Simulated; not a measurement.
# Fe4Pd4, LDA +U: a self-consistent calculation at fixed positions

Program: an electronic-structure code (development build), plane waves with its own PAW datasets. The cell is a known structure type with other elements put in, at an estimated volume. It was generated, and needn't be a real material.

## Input

Lengths are in Å, energies in eV and positions fractional. Keys for the starting density, mixing and convergence are left out.

```yaml
crystal:
  lattice:
    - [5.075276, 0.0, 0.0]
    - [0.0, 5.621791, 0.0]
    - [0.0, 0.0, 3.145121]
  atoms:
    - { symbol: Fe, position: [0.00316, 0.19929, 0.25] }
    - { symbol: Fe, position: [0.99684, 0.80071, 0.75] }
    - { symbol: Fe, position: [0.49684, 0.69929, 0.75] }
    - { symbol: Fe, position: [0.50316, 0.30071, 0.25] }
    - { symbol: Pd, position: [0.19923, 0.57736, 0.2512] }
    - { symbol: Pd, position: [0.80077, 0.42264, 0.7512] }
    - { symbol: Pd, position: [0.30077, 0.07736, 0.7512] }
    - { symbol: Pd, position: [0.69923, 0.92264, 0.2512] }
kpoints:
  mp_grid: { grid: [4, 3, 6], shift: [0.0, 0.5, 0.5] }
magnetization:
  spin_polarized: false
scf:
  occupations: { method: fermi_dirac }
  lower_state_search: "off"
hamiltonian:
  pseudopotentials: { kind: paw }
  xc: lda
  hubbard:
    projectors: all-electron-ortho-atomic
    sites:
      - { species: Fe, l: d, u_eff: 5.43 }
      - { species: Pd, l: d, u_eff: 2.35 }
basis:
  ecutwfc: 420
```

## Result

- Free energy: -45025.9895 eV per cell, -5628.2487 eV per atom (its zero depends on the PAW datasets)
- Energy extrapolated to zero smearing: -45025.9668 eV per cell
- Valence electrons: 136
- k-points at the start of the run: 18
- Spin: not polarised

Electrons near each atom are the smooth valence density's integral over a sphere (radii in Å: Fe 1.40, Pd 1.40). The spheres may overlap, only waves up to 11 Å⁻¹ are summed, and the values aren't ionic charges.

| Atom | Electrons |
|---|---|
| Fe 1 | 16.98 |
| Fe 2 | 16.98 |
| Fe 3 | 16.98 |
| Fe 4 | 16.98 |
| Pd 5 | 18.17 |
| Pd 6 | 18.17 |
| Pd 7 | 18.17 |
| Pd 8 | 18.17 |

Eigenvalues of the Hubbard occupation matrices (for one spin):

- Fe 1 3d: 0.36 0.40 0.92 0.92 0.94
- Fe 2 3d: 0.36 0.40 0.92 0.92 0.94
- Fe 3 3d: 0.36 0.40 0.92 0.92 0.94
- Fe 4 3d: 0.36 0.40 0.92 0.92 0.94
- Pd 5 4d: 0.92 0.92 0.92 0.94 0.96
- Pd 6 4d: 0.92 0.92 0.92 0.94 0.96
- Pd 7 4d: 0.92 0.92 0.92 0.94 0.96
- Pd 8 4d: 0.92 0.92 0.92 0.94 0.96

Long-wave Fourier components of the smooth valence density, as the integral over the cell of the density times exp(-iG·r), in electrons:

| h k l | d, Å | Re | Im |
|---|---|---|---|
| 1 1 0 | 3.767 | 1.16 | 0.00 |
| 1 -1 0 | 3.767 | 1.16 | 0.00 |
| 0 2 0 | 2.811 | -10.7 | 0.00 |
| 0 1 1 | 2.745 | -21.2 | -0.15 |
| 0 1 -1 | 2.745 | 21.2 | -0.15 |
| 2 0 0 | 2.538 | 9.15 | 0.00 |
| 1 2 0 | 2.459 | -30.9 | 0.00 |
| 1 -2 0 | 2.459 | 30.9 | 0.00 |
| 1 1 1 | 2.414 | 31.5 | -0.24 |
| 1 1 -1 | 2.414 | -31.5 | -0.24 |
| 1 -1 1 | 2.414 | 31.5 | -0.24 |
| 1 -1 -1 | 2.414 | -31.5 | -0.24 |
| 2 1 0 | 2.313 | 8.56 | 0.00 |
| 2 -1 0 | 2.313 | -8.56 | 0.00 |

This state isn't known to be the ground state. Spin polarisation was switched off, and a magnetic state may lie much lower.
